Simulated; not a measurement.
# Li2Hg2As3Nb3, r2SCAN: a self-consistent calculation at fixed positions

Program: an electronic-structure code (development build), plane waves with its own PAW datasets. The cell is a stack of two films. It was generated, and needn't be a real material.

## Input

Lengths are in Å, energies in eV and positions fractional. Keys for the starting density, mixing and convergence are left out.

```yaml
crystal:
  lattice:
    - [3.663284, 0.088214, -0.004458]
    - [-0.079547, -3.123583, -0.026139]
    - [-0.021051, 0.136867, 16.887204]
  atoms:
    - { symbol: Li, position: [0.17077, 0.730711, 0.048173] }
    - { symbol: Li, position: [0.154572, 0.718098, 0.239202] }
    - { symbol: Hg, position: [0.731892, 0.263951, 0.14781] }
    - { symbol: Hg, position: [0.647854, 0.242558, 0.338315] }
    - { symbol: As, position: [0.031715, 0.976268, 0.451415] }
    - { symbol: As, position: [0.016063, 0.895899, 0.626573] }
    - { symbol: As, position: [0.968208, 0.93904, 0.823957] }
    - { symbol: Nb, position: [0.469734, 0.433574, 0.538073] }
    - { symbol: Nb, position: [0.508361, 0.390399, 0.730494] }
    - { symbol: Nb, position: [0.496739, 0.429738, 0.916491] }
kpoints:
  mp_grid: { grid: [5, 6, 1], shift: [0.0, 0.5, 0.0] }
magnetization:
  spin_polarized: false
scf:
  occupations: { method: gaussian, width: 0.0611 }
  lower_state_search: "off"
hamiltonian:
  pseudopotentials: { kind: paw }
  xc: r2scan
basis:
  ecutwfc: 500
```

## Result

- Free energy: -56350.8576 eV per cell, -5635.0858 eV per atom (its zero depends on the PAW datasets)
- Energy extrapolated to zero smearing: -56350.8517 eV per cell
- Valence electrons: 130
- k-points at the start of the run: 15
- Spin: not polarised

Electrons near each atom are the smooth valence density's integral over a sphere (radii in Å: Li 1.40, Hg 1.40, As 1.40, Nb 1.40). The spheres may overlap, only waves up to 11 Å⁻¹ are summed, and the values aren't ionic charges.

| Atom | Electrons |
|---|---|
| Li 1 | 2.67 |
| Li 2 | 2.72 |
| Hg 3 | 18.61 |
| Hg 4 | 18.68 |
| As 5 | 14.24 |
| As 6 | 14.22 |
| As 7 | 14.23 |
| Nb 8 | 11.29 |
| Nb 9 | 11.14 |
| Nb 10 | 11.07 |

Long-wave Fourier components of the smooth valence density, as its integral over the cell times exp(-iG·r), in electrons:

| h k l | d, Å | Re | Im |
|---|---|---|---|
| 0 0 1 | 16.885 | -16.3 | 5.01 |
| 0 0 2 | 8.443 | -6.30 | 4.11 |
| 0 0 3 | 5.628 | -13.6 | -3.24 |
| 0 0 4 | 4.221 | -22.2 | -0.56 |
| 1 0 0 | 3.660 | 0.85 | 19.9 |
| 1 0 -1 | 3.579 | -24.0 | -1.75 |
| 1 0 1 | 3.575 | 9.96 | 13.5 |
| 0 0 5 | 3.377 | -4.20 | 13.5 |
| 1 0 -2 | 3.362 | 2.92 | -9.32 |
| 1 0 2 | 3.354 | 2.86 | -17.4 |
| 0 1 0 | 3.120 | 8.81 | -20.7 |
| 0 1 -1 | 3.078 | 8.76 | -4.60 |
| 1 0 -3 | 3.073 | -18.2 | 3.37 |
| 1 0 3 | 3.064 | -5.41 | -8.98 |

This state isn't known to be the ground state.
